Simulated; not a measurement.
# O6La2H6, revPBE: a self-consistent calculation at fixed positions

Program: an electronic-structure code (development build), plane waves with its own PAW datasets. The cell is a known structure type with other elements put in, at an estimated volume. It was generated, and needn't be a real material.

## Input

Lengths are in Å, energies in eV and positions fractional. Keys for the starting density, mixing and convergence are left out.

```yaml
crystal:
  lattice:
    - [6.417001, 0.0, 0.0]
    - [-3.208501, 5.557288, 0.0]
    - [0.0, 0.0, 3.662207]
  atoms:
    - { symbol: O, position: [0.3946, 0.3117, 0.25] }
    - { symbol: O, position: [0.0829, 0.3946, 0.75] }
    - { symbol: O, position: [0.6883, 0.0829, 0.25] }
    - { symbol: O, position: [0.6054, 0.6883, 0.75] }
    - { symbol: O, position: [0.9171, 0.6054, 0.25] }
    - { symbol: O, position: [0.3117, 0.9171, 0.75] }
    - { symbol: La, position: [0.3333, 0.6667, 0.25] }
    - { symbol: La, position: [0.6666, 0.3333, 0.75] }
    - { symbol: H, position: [0.2754, 0.1426, 0.25] }
    - { symbol: H, position: [0.1328, 0.2754, 0.75] }
    - { symbol: H, position: [0.8574, 0.1328, 0.25] }
    - { symbol: H, position: [0.7246, 0.8574, 0.75] }
    - { symbol: H, position: [0.8672, 0.7246, 0.25] }
    - { symbol: H, position: [0.1426, 0.8672, 0.75] }
kpoints:
  mp_grid: { grid: [3, 3, 5], shift: [0.0, 0.0, 0.0] }
magnetization:
  spin_polarized: false
scf:
  occupations: { method: fermi_dirac }
  lower_state_search: "off"
hamiltonian:
  pseudopotentials: { kind: paw }
  xc: revpbe
basis:
  ecutwfc: 420
```

## Result

- Free energy: -16033.0686 eV per cell, -1145.2192 eV per atom (its zero depends on the PAW datasets)
- Energy extrapolated to zero smearing: -16033.0686 eV per cell
- Valence electrons: 64
- k-points at the start of the run: 15
- Spin: not polarised

Electrons near each atom are the smooth valence density's integral over a sphere (radii in Å: O 0.95, La 1.40, H 0.66). The spheres may overlap, only waves up to 11 Å⁻¹ are summed, and the values aren't ionic charges.

| Atom | Electrons |
|---|---|
| O 1 | 5.89 |
| O 2 | 5.89 |
| O 3 | 5.89 |
| O 4 | 5.89 |
| O 5 | 5.89 |
| O 6 | 5.89 |
| La 7 | 8.28 |
| La 8 | 8.28 |
| H 9 | 1.07 |
| H 10 | 1.07 |
| H 11 | 1.07 |
| H 12 | 1.07 |
| H 13 | 1.07 |
| H 14 | 1.07 |

Long-wave Fourier components of the smooth valence density, as its integral over the cell times exp(-iG·r), in electrons:

| h k l | d, Å | Re | Im |
|---|---|---|---|
| 0 1 0 | 5.557 | -9.55 | 0.00 |
| 1 -1 0 | 5.557 | -9.56 | 0.00 |
| 1 0 0 | 5.557 | -9.56 | 0.00 |
| 1 -2 0 | 3.208 | -2.50 | 0.00 |
| 1 1 0 | 3.208 | -2.50 | 0.00 |
| 2 -1 0 | 3.208 | -2.50 | 0.01 |
| 0 1 1 | 3.058 | -0.75 | 0.00 |
| 0 1 -1 | 3.058 | 0.75 | 0.00 |
| 1 -1 1 | 3.058 | -0.75 | 0.00 |
| 1 -1 -1 | 3.058 | 0.75 | 0.00 |
| 1 0 1 | 3.058 | 0.75 | 0.00 |
| 1 0 -1 | 3.058 | -0.75 | 0.00 |
| 0 2 0 | 2.779 | -4.71 | 0.00 |
| 2 -2 0 | 2.779 | -4.71 | 0.00 |

This state isn't known to be the ground state.
